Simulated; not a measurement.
# K2Li2S2O8, PBE: a self-consistent calculation at fixed positions

Program: an electronic-structure code (development build), plane waves with its own PAW datasets. The cell is a slab in vacuum. It was generated, and needn't be a real material.

## Input

Lengths are in Å, energies in eV and positions fractional. Keys for the starting density, mixing and convergence are left out.

```yaml
crystal:
  lattice:
    - [5.37576, 0.0, 0.0]
    - [2.714032, -4.638696, 0.0]
    - [0.0, 0.0, 24.15807495]
  atoms:
    - { symbol: K, position: [0.998953, 0.996356, 0.35204863] }
    - { symbol: K, position: [0.993733, 0.999967, 0.53484517] }
    - { symbol: Li, position: [0.323065, 0.332674, 0.4669629] }
    - { symbol: Li, position: [0.652883, 0.666349, 0.64795137] }
    - { symbol: S, position: [0.325381, 0.330763, 0.61125493] }
    - { symbol: S, position: [0.644711, 0.675886, 0.42657026] }
    - { symbol: O, position: [0.335102, 0.325658, 0.55175668] }
    - { symbol: O, position: [0.647222, 0.684428, 0.36703555] }
    - { symbol: O, position: [0.067071, 0.359222, 0.63125784] }
    - { symbol: O, position: [0.421796, 0.938294, 0.44757986] }
    - { symbol: O, position: [0.355809, 0.574004, 0.63072992] }
    - { symbol: O, position: [0.926968, 0.64761, 0.44678402] }
    - { symbol: O, position: [0.580984, 0.051141, 0.62991586] }
    - { symbol: O, position: [0.636356, 0.430254, 0.44524387] }
kpoints:
  mp_grid: { grid: [4, 4, 1], shift: [0.0, 0.0, 0.0] }
magnetization:
  spin_polarized: false
scf:
  occupations: { method: fermi_dirac }
hamiltonian:
  pseudopotentials: { kind: paw }
  xc: pbe
basis:
  ecutwfc: 420
```

## Result

- Free energy: -9833.0571 eV per cell, -702.3612 eV per atom (its zero depends on the PAW datasets)
- Energy extrapolated to zero smearing: -9833.0545 eV per cell
- Valence electrons: 84
- k-points at the start of the run: 10
- Spin: not polarised

Electrons near each atom are the smooth valence density's integral over a sphere (radii in Å: K 1.40, Li 1.40, S 1.32, O 0.95). The spheres may overlap, only waves up to 11 Å⁻¹ are summed, and the values aren't ionic charges.

| Atom | Electrons |
|---|---|
| K 1 | 7.77 |
| K 2 | 7.79 |
| Li 3 | 3.20 |
| Li 4 | 3.10 |
| S 5 | 10.71 |
| S 6 | 10.92 |
| O 7 | 6.03 |
| O 8 | 6.00 |
| O 9 | 6.06 |
| O 10 | 6.07 |
| O 11 | 5.96 |
| O 12 | 5.90 |
| O 13 | 5.92 |
| O 14 | 6.04 |

Long-wave Fourier components of the smooth valence density, as its integral over the cell times exp(-iG·r), in electrons:

| h k l | d, Å | Re | Im |
|---|---|---|---|
| 0 0 1 | 24.158 | -67.4 | 2.65 |
| 0 0 2 | 12.079 | 28.4 | -2.55 |
| 0 0 3 | 8.053 | 8.91 | -1.64 |
| 0 0 4 | 6.040 | -24.7 | 8.75 |
| 0 0 5 | 4.832 | 17.0 | -15.2 |
| 1 1 0 | 4.663 | -5.09 | -0.07 |
| 1 0 0 | 4.640 | -5.57 | -0.47 |
| 0 1 0 | 4.639 | -3.31 | 1.03 |
| 1 1 1 | 4.578 | -6.16 | -5.96 |
| 1 1 -1 | 4.578 | 15.2 | 4.88 |
| 1 0 1 | 4.557 | 15.3 | -3.38 |
| 1 0 -1 | 4.557 | -5.73 | 5.16 |
| 0 1 1 | 4.556 | 14.0 | -5.37 |
| 0 1 -1 | 4.556 | -7.98 | 5.08 |

This state isn't known to be the ground state.
